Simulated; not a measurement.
# S4Tl3Nb, PBE: a self-consistent calculation at fixed positions

Program: an electronic-structure code (development build), plane waves with its own PAW datasets. The cell is a known structure type with other elements put in, then strained and with its atoms displaced. It was generated, and needn't be a real material.

## Input

Lengths are in Å, energies in eV and positions fractional. Keys for the starting density, mixing and convergence are left out.

```yaml
crystal:
  lattice:
    - [-3.925153, 3.755833, 3.694514]
    - [3.79783, -3.809111, 3.620469]
    - [3.788402, 3.67236, -3.747792]
  atoms:
    - { symbol: S, position: [0.391953, 0.379631, 0.365067] }
    - { symbol: S, position: [0.653403, 0.979373, 0.011891] }
    - { symbol: S, position: [0.022477, 0.004582, 0.639152] }
    - { symbol: S, position: [0.007801, 0.647957, 0.050027] }
    - { symbol: Tl, position: [0.013383, 0.462599, 0.499657] }
    - { symbol: Tl, position: [0.533364, 0.001179, 0.535141] }
    - { symbol: Tl, position: [0.532496, 0.494126, 0.035654] }
    - { symbol: Nb, position: [0.983944, 0.99276, 0.002124] }
kpoints:
  mp_grid: { grid: [4, 4, 4], shift: [0.5, 0.0, 0.5] }
magnetization:
  spin_polarized: false
scf:
  occupations: { method: fermi_dirac }
  lower_state_search: "off"
hamiltonian:
  pseudopotentials: { kind: paw }
  xc: pbe
basis:
  ecutwfc: 420
```

## Result

- Free energy: -42497.0725 eV per cell, -5312.1341 eV per atom (its zero depends on the PAW datasets)
- Energy extrapolated to zero smearing: -42497.0720 eV per cell
- Valence electrons: 76
- k-points at the start of the run: 32
- Spin: not polarised

Electrons near each atom are the smooth valence density's integral over a sphere (radii in Å: S 1.32, Tl 1.40, Nb 1.40). The spheres may overlap, only waves up to 11 Å⁻¹ are summed, and the values aren't ionic charges.

| Atom | Electrons |
|---|---|
| S 1 | 5.26 |
| S 2 | 5.48 |
| S 3 | 5.23 |
| S 4 | 5.27 |
| Tl 5 | 11.18 |
| Tl 6 | 11.19 |
| Tl 7 | 11.23 |
| Nb 8 | 11.48 |

Long-wave Fourier components of the smooth valence density, as the integral over the cell of the density times exp(-iG·r), in electrons:

| h k l | d, Å | Re | Im |
|---|---|---|---|
| 1 -1 0 | 5.404 | 4.59 | 3.02 |
| 1 0 -1 | 5.355 | 2.58 | 2.87 |
| 0 1 -1 | 5.250 | 2.37 | -2.10 |
| 0 0 1 | 5.208 | 2.84 | -1.87 |
| 0 1 0 | 5.173 | 3.19 | -1.37 |
| 1 0 0 | 5.170 | 3.21 | 4.30 |
| 1 -1 -1 | 3.789 | 25.4 | -1.94 |
| 1 -1 1 | 3.712 | 22.5 | -7.64 |
| 1 1 -1 | 3.656 | 21.9 | 3.34 |
| 2 -1 -1 | 3.132 | -2.52 | -6.20 |
| 1 -2 0 | 3.074 | -1.61 | 6.79 |
| 2 -1 0 | 3.072 | -2.44 | -2.64 |
| 1 0 -2 | 3.071 | -1.09 | 5.61 |
| 1 -2 1 | 3.069 | 1.66 | 12.0 |

This state isn't known to be the ground state.
